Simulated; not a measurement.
# Ca4Rb2Cu2S8, r2SCAN: a self-consistent calculation at fixed positions

Program: an electronic-structure code (development build), plane waves with its own PAW datasets. The cell is a known structure type with other elements put in, then strained and with its atoms displaced. It was generated, and needn't be a real material.

## Input

Lengths are in Å, energies in eV and positions fractional. Keys for the starting density, mixing and convergence are left out.

```yaml
crystal:
  lattice:
    - [4.013019, 0.056292, -0.040786]
    - [1.910115, -6.965088, 0.034268]
    - [0.140756, 0.11016, -14.001001]
  atoms:
    - { symbol: Ca, position: [0.426033, 0.255866, 0.925451] }
    - { symbol: Ca, position: [0.610707, 0.737971, 0.444151] }
    - { symbol: Ca, position: [0.582279, 0.770044, 0.058637] }
    - { symbol: Ca, position: [0.385302, 0.249115, 0.562709] }
    - { symbol: Rb, position: [0.110772, 0.830235, 0.761052] }
    - { symbol: Rb, position: [0.902809, 0.187455, 0.244446] }
    - { symbol: Cu, position: [0.847131, 0.282795, 0.74801] }
    - { symbol: Cu, position: [0.18451, 0.66752, 0.242385] }
    - { symbol: S, position: [0.409639, 0.126475, 0.745353] }
    - { symbol: S, position: [0.580027, 0.876958, 0.255087] }
    - { symbol: S, position: [0.268726, 0.460614, 0.381936] }
    - { symbol: S, position: [0.740764, 0.514347, 0.882369] }
    - { symbol: S, position: [0.725301, 0.512751, 0.598207] }
    - { symbol: S, position: [0.272397, 0.498387, 0.112444] }
    - { symbol: S, position: [0.041881, 0.020092, 0.979501] }
    - { symbol: S, position: [0.015015, 0.013676, 0.518917] }
kpoints:
  mp_grid: { grid: [5, 3, 2], shift: [0.5, 0.5, 0.0] }
magnetization:
  spin_polarized: false
scf:
  occupations: { method: fermi_dirac }
  lower_state_search: "off"
hamiltonian:
  pseudopotentials: { kind: paw }
  xc: r2scan
basis:
  ecutwfc: 500
```

## Result

- Free energy: -34371.9567 eV per cell, -2148.2473 eV per atom (its zero depends on the PAW datasets)
- Energy extrapolated to zero smearing: -34371.7109 eV per cell
- Valence electrons: 144
- k-points at the start of the run: 16
- Spin: not polarised

Electrons near each atom are the smooth valence density's integral over a sphere (radii in Å: Ca 1.40, Rb 1.40, Cu 1.40, S 1.32). The spheres may overlap, only waves up to 11 Å⁻¹ are summed, and the values aren't ionic charges.

| Atom | Electrons |
|---|---|
| Ca 1 | 8.56 |
| Ca 2 | 8.41 |
| Ca 3 | 8.43 |
| Ca 4 | 8.57 |
| Rb 5 | 7.54 |
| Rb 6 | 7.50 |
| Cu 7 | 18.51 |
| Cu 8 | 18.54 |
| S 9 | 5.49 |
| S 10 | 5.33 |
| S 11 | 5.21 |
| S 12 | 5.26 |
| S 13 | 5.24 |
| S 14 | 5.33 |
| S 15 | 5.34 |
| S 16 | 5.30 |

Long-wave Fourier components of the smooth valence density, as its integral over the cell times exp(-iG·r), in electrons:

| h k l | d, Å | Re | Im |
|---|---|---|---|
| 0 0 1 | 13.998 | 0.52 | 2.31 |
| 0 0 2 | 6.999 | -23.2 | -0.56 |
| 0 1 0 | 6.991 | -8.72 | -4.13 |
| 0 1 -1 | 6.293 | -37.1 | -5.02 |
| 0 1 1 | 6.216 | 39.3 | 9.01 |
| 0 1 -2 | 4.984 | 4.47 | 3.06 |
| 0 1 2 | 4.909 | 7.27 | 2.76 |
| 0 0 3 | 4.666 | -5.97 | 4.91 |
| 0 1 -3 | 3.909 | 3.46 | 0.55 |
| 1 0 0 | 3.884 | 1.40 | -3.31 |
| 0 1 3 | 3.854 | 0.99 | -5.96 |
| 1 1 0 | 3.828 | 15.2 | -1.89 |
| 1 0 1 | 3.766 | -21.0 | 1.37 |
| 1 0 -1 | 3.720 | 20.3 | -4.31 |

This state isn't known to be the ground state.
